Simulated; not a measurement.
# Zr4Ru8, r2SCAN: a self-consistent calculation at fixed positions

Program: an electronic-structure code (development build), plane waves with its own PAW datasets. The cell matches entry 1539261 of the Crystallography Open Database, at 1.037 times its volume per atom.

## Input

Lengths are in Å, energies in eV and positions fractional. Keys for the starting density, mixing and convergence are left out.

```yaml
crystal:
  lattice:
    - [5.204205, 0.0, 0.0]
    - [-2.602102, 4.506977, 0.0]
    - [0.0, 0.0, 8.613612]
  atoms:
    - { symbol: Zr, position: [0.3333, 0.6667, 0.058] }
    - { symbol: Zr, position: [0.6666, 0.3333, 0.558] }
    - { symbol: Zr, position: [0.3333, 0.6667, 0.442] }
    - { symbol: Zr, position: [0.6667, 0.3334, 0.942] }
    - { symbol: Ru, position: [0.833, 0.666, 0.25] }
    - { symbol: Ru, position: [0.167, 0.833, 0.75] }
    - { symbol: Ru, position: [0.334, 0.167, 0.25] }
    - { symbol: Ru, position: [0.167, 0.334, 0.75] }
    - { symbol: Ru, position: [0.833, 0.167, 0.25] }
    - { symbol: Ru, position: [0.666, 0.833, 0.75] }
    - { symbol: Ru, position: [0.0, 0.0, 0.0] }
    - { symbol: Ru, position: [0.0, 0.0, 0.5] }
kpoints:
  mp_grid: { grid: [4, 4, 2], shift: [0.0, 0.0, 0.0] }
magnetization:
  spin_polarized: false
scf:
  occupations: { method: fermi_dirac }
  lower_state_search: "off"
hamiltonian:
  pseudopotentials: { kind: paw }
  xc: r2scan
basis:
  ecutwfc: 500
```

## Result

- Free energy: -63910.4134 eV per cell, -5325.8678 eV per atom (its zero depends on the PAW datasets)
- Energy extrapolated to zero smearing: -63910.1926 eV per cell
- Valence electrons: 176
- k-points at the start of the run: 14
- Spin: not polarised

Electrons near each atom are the smooth valence density's integral over a sphere (radii in Å: Zr 1.40, Ru 1.40). The spheres may overlap, only waves up to 11 Å⁻¹ are summed, and the values aren't ionic charges.

| Atom | Electrons |
|---|---|
| Zr 1 | 9.94 |
| Zr 2 | 9.94 |
| Zr 3 | 9.94 |
| Zr 4 | 9.94 |
| Ru 5 | 15.36 |
| Ru 6 | 15.36 |
| Ru 7 | 15.36 |
| Ru 8 | 15.36 |
| Ru 9 | 15.36 |
| Ru 10 | 15.36 |
| Ru 11 | 15.35 |
| Ru 12 | 15.35 |

Long-wave Fourier components of the smooth valence density, as its integral over the cell times exp(-iG·r), in electrons:

| h k l | d, Å | Re | Im |
|---|---|---|---|
| 1 0 0 | 4.507 | 20.8 | 0.00 |
| 0 1 0 | 4.507 | 20.8 | 0.00 |
| 1 -1 0 | 4.507 | 20.8 | -0.01 |
| 0 0 2 | 4.307 | -25.0 | 0.00 |
| 0 1 1 | 3.993 | -11.1 | 0.00 |
| 0 1 -1 | 3.993 | 11.1 | 0.00 |
| 1 0 1 | 3.993 | 11.1 | 0.00 |
| 1 0 -1 | 3.993 | -11.1 | 0.00 |
| 1 -1 1 | 3.993 | -11.1 | 0.00 |
| 1 -1 -1 | 3.993 | 11.1 | 0.00 |
| 0 1 2 | 3.114 | 1.09 | 0.00 |
| 0 1 -2 | 3.114 | 1.09 | 0.00 |
| 1 0 2 | 3.114 | 1.09 | 0.00 |
| 1 0 -2 | 3.114 | 1.09 | 0.00 |

This state isn't known to be the ground state.
